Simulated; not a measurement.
# O8Re2Bi2, PBE: a self-consistent calculation at fixed positions

Program: an electronic-structure code (development build), plane waves with its own PAW datasets. The cell is strained, with displaced atoms. It was generated, and needn't be a real material.

## Input

Lengths are in Å, energies in eV and positions fractional. Keys for the starting density, mixing and convergence are left out.

```yaml
crystal:
  lattice:
    - [3.849605, 0.009086, 0.008229]
    - [1.907154, -7.454707, 0.004998]
    - [-0.011863, 0.000656, -5.632891]
  atoms:
    - { symbol: O, position: [0.199067, 0.615187, 0.518144] }
    - { symbol: O, position: [0.829083, 0.355873, 0.029509] }
    - { symbol: O, position: [0.822608, 0.383, 0.49682] }
    - { symbol: O, position: [0.184732, 0.616031, 0.000289] }
    - { symbol: Re, position: [0.082781, 0.834607, 0.753937] }
    - { symbol: Re, position: [0.92996, 0.16863, 0.255403] }
    - { symbol: Bi, position: [0.326867, 0.366759, 0.757858] }
    - { symbol: Bi, position: [0.707471, 0.602779, 0.248408] }
    - { symbol: O, position: [0.568464, 0.835962, 0.743255] }
    - { symbol: O, position: [0.368814, 0.182699, 0.255555] }
    - { symbol: O, position: [0.003834, 0.997774, 0.009551] }
    - { symbol: O, position: [0.974726, 0.012075, 0.490614] }
kpoints:
  mp_grid: { grid: [5, 3, 3], shift: [0.5, 0.5, 0.0] }
magnetization:
  spin_polarized: false
scf:
  occupations: { method: fermi_dirac }
  lower_state_search: "off"
hamiltonian:
  pseudopotentials: { kind: paw }
  xc: pbe
basis:
  ecutwfc: 420
```

## Result

- Free energy: -51065.1517 eV per cell, -4255.4293 eV per atom (its zero depends on the PAW datasets)
- Energy extrapolated to zero smearing: -51065.0924 eV per cell
- Valence electrons: 108
- k-points at the start of the run: 23
- Spin: not polarised

Electrons near each atom are the smooth valence density's integral over a sphere (radii in Å: O 0.95, Re 1.40, Bi 1.40). The spheres may overlap, only waves up to 11 Å⁻¹ are summed, and the values aren't ionic charges.

| Atom | Electrons |
|---|---|
| O 1 | 5.66 |
| O 2 | 5.81 |
| O 3 | 5.72 |
| O 4 | 5.67 |
| Re 5 | 14.24 |
| Re 6 | 15.21 |
| Bi 7 | 12.61 |
| Bi 8 | 12.73 |
| O 9 | 5.75 |
| O 10 | 5.87 |
| O 11 | 5.80 |
| O 12 | 5.83 |

Long-wave Fourier components of the smooth valence density, as its integral over the cell times exp(-iG·r), in electrons:

| h k l | d, Å | Re | Im |
|---|---|---|---|
| 0 1 0 | 7.459 | -5.64 | -3.31 |
| 0 0 1 | 5.633 | 0.09 | -1.16 |
| 0 1 -1 | 4.496 | 15.3 | -1.60 |
| 0 1 1 | 4.495 | -15.1 | 1.94 |
| 1 0 0 | 3.732 | 20.5 | -1.34 |
| 0 2 0 | 3.730 | -3.45 | 0.42 |
| 1 1 0 | 3.723 | 17.6 | -1.67 |
| 1 0 -1 | 3.117 | -18.3 | 2.49 |
| 1 1 -1 | 3.112 | 21.8 | 0.12 |
| 0 2 -1 | 3.110 | 35.0 | 3.49 |
| 0 2 1 | 3.109 | -37.6 | -0.89 |
| 1 0 1 | 3.105 | 19.4 | -5.10 |
| 1 1 1 | 3.100 | -21.1 | 1.16 |
| 1 -1 0 | 3.051 | 8.16 | 0.02 |

This state isn't known to be the ground state.
